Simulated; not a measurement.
# TlCl, PBE: a self-consistent calculation at fixed positions

Program: an electronic-structure code (development build), plane waves with its own PAW datasets. The cell is a known structure type with other elements put in, then strained and with its atoms displaced. It was generated, and needn't be a real material.

## Input

Lengths are in Å, energies in eV and positions fractional. Keys for the starting density, mixing and convergence are left out.

```yaml
crystal:
  lattice:
    - [-0.038815, 2.96966, 2.938563]
    - [2.93803, -0.036843, 2.936591]
    - [2.946434, 2.976092, -0.045247]
  atoms:
    - { symbol: Tl, position: [0.033757, 0.057519, 0.968156] }
    - { symbol: Cl, position: [0.487441, 0.47327, 0.532489] }
kpoints:
  mp_grid: { grid: [5, 5, 5], shift: [0.0, 0.5, 0.0] }
magnetization:
  spin_polarized: false
scf:
  occupations: { method: fermi_dirac }
  lower_state_search: "off"
hamiltonian:
  pseudopotentials: { kind: paw }
  xc: pbe
basis:
  ecutwfc: 420
```

## Result

- Free energy: -12525.0488 eV per cell, -6262.5244 eV per atom (its zero depends on the PAW datasets)
- Energy extrapolated to zero smearing: -12525.0488 eV per cell
- Valence electrons: 20
- k-points at the start of the run: 63
- Spin: not polarised

Electrons near each atom are the smooth valence density's integral over a sphere (radii in Å: Tl 1.40, Cl 1.28). The spheres may overlap, only waves up to 11 Å⁻¹ are summed, and the values aren't ionic charges.

| Atom | Electrons |
|---|---|
| Tl 1 | 11.27 |
| Cl 2 | 6.26 |

Long-wave Fourier components of the smooth valence density, as its integral over the cell times exp(-iG·r), in electrons:

| h k l | d, Å | Re | Im |
|---|---|---|---|
| 0 0 1 | 3.454 | 3.66 | 2.39 |
| 1 0 0 | 3.444 | 3.56 | -1.97 |
| 0 1 0 | 3.440 | 3.28 | -3.45 |
| 1 1 1 | 3.384 | 3.16 | -2.99 |
| 1 0 1 | 2.991 | 10.4 | -0.53 |
| 0 1 1 | 2.961 | 10.3 | -1.22 |
| 1 1 0 | 2.960 | 9.14 | -2.78 |
| 0 1 -1 | 2.119 | 5.17 | -1.64 |
| 1 -1 0 | 2.115 | 5.88 | 0.48 |
| 1 0 -1 | 2.110 | 5.47 | -1.21 |
| 1 1 2 | 2.094 | 5.72 | -0.98 |
| 2 1 1 | 2.088 | 5.05 | -2.08 |
| 1 2 1 | 2.077 | 4.58 | -2.40 |
| 1 -1 1 | 1.810 | 2.05 | 1.34 |

This state isn't known to be the ground state.
